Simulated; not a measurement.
# I6Ag2Pt, a composed functional: a self-consistent calculation at fixed positions

Program: an electronic-structure code (development build), plane waves with its own PAW datasets. The cell is a known structure type with other elements put in, then strained and with its atoms displaced. It was generated, and needn't be a real material.

## Input

Lengths are in Å, energies in eV and positions fractional. Keys for the starting density, mixing and convergence are left out.

```yaml
crystal:
  lattice:
    - [0.064158, 5.293306, 5.360144]
    - [5.302975, 0.009504, 5.414798]
    - [5.329062, 5.374047, -0.016583]
  atoms:
    - { symbol: I, position: [0.249391, 0.25531, 0.745878] }
    - { symbol: I, position: [0.766023, 0.745536, 0.217854] }
    - { symbol: I, position: [0.767841, 0.236049, 0.245662] }
    - { symbol: I, position: [0.233196, 0.763375, 0.763106] }
    - { symbol: I, position: [0.23267, 0.763837, 0.238993] }
    - { symbol: I, position: [0.749933, 0.263664, 0.747339] }
    - { symbol: Ag, position: [0.260524, 0.246831, 0.24628] }
    - { symbol: Ag, position: [0.767079, 0.729545, 0.751621] }
    - { symbol: Pt, position: [0.004867, 0.012274, 0.981223] }
kpoints:
  mp_grid: { grid: [3, 3, 3], shift: [0.5, 0.5, 0.0] }
magnetization:
  spin_polarized: false
scf:
  occupations: { method: fermi_dirac, width: 0.0371 }
  lower_state_search: "off"
hamiltonian:
  pseudopotentials: { kind: paw }
  xc: { exchange: rpw86, correlation: lda }
basis:
  ecutwfc: 420
```

## Result

- Free energy: -73829.4300 eV per cell, -8203.2700 eV per atom (its zero depends on the PAW datasets)
- Energy extrapolated to zero smearing: -73829.4270 eV per cell
- Valence electrons: 158
- k-points at the start of the run: 14
- Spin: not polarised

Electrons near each atom are the smooth valence density's integral over a sphere (radii in Å: I 1.40, Ag 1.40, Pt 1.40). The spheres may overlap, only waves up to 11 Å⁻¹ are summed, and the values aren't ionic charges.

| Atom | Electrons |
|---|---|
| I 1 | 15.12 |
| I 2 | 15.10 |
| I 3 | 15.16 |
| I 4 | 15.21 |
| I 5 | 15.14 |
| I 6 | 15.14 |
| Ag 7 | 17.67 |
| Ag 8 | 17.68 |
| Pt 9 | 17.24 |

Long-wave Fourier components of the smooth valence density, as its integral over the cell times exp(-iG·r), in electrons:

| h k l | d, Å | Re | Im |
|---|---|---|---|
| 0 0 1 | 6.208 | 21.2 | 2.13 |
| 1 1 1 | 6.184 | 17.7 | 0.03 |
| 0 1 0 | 6.167 | 15.5 | -1.33 |
| 1 0 0 | 6.084 | 22.7 | -0.52 |
| 1 1 0 | 5.395 | 10.4 | -0.71 |
| 1 0 1 | 5.328 | 10.5 | 2.19 |
| 0 1 1 | 5.283 | 10.3 | 0.56 |
| 0 1 -1 | 3.817 | 17.6 | 6.09 |
| 1 2 1 | 3.789 | 17.5 | -1.48 |
| 1 1 2 | 3.784 | 17.0 | 5.89 |
| 2 1 1 | 3.766 | 17.6 | -5.63 |
| 1 0 -1 | 3.761 | 18.1 | -1.06 |
| 1 -1 0 | 3.720 | 17.5 | -8.31 |
| 1 2 0 | 3.257 | 14.3 | -1.87 |

This state isn't known to be the ground state.
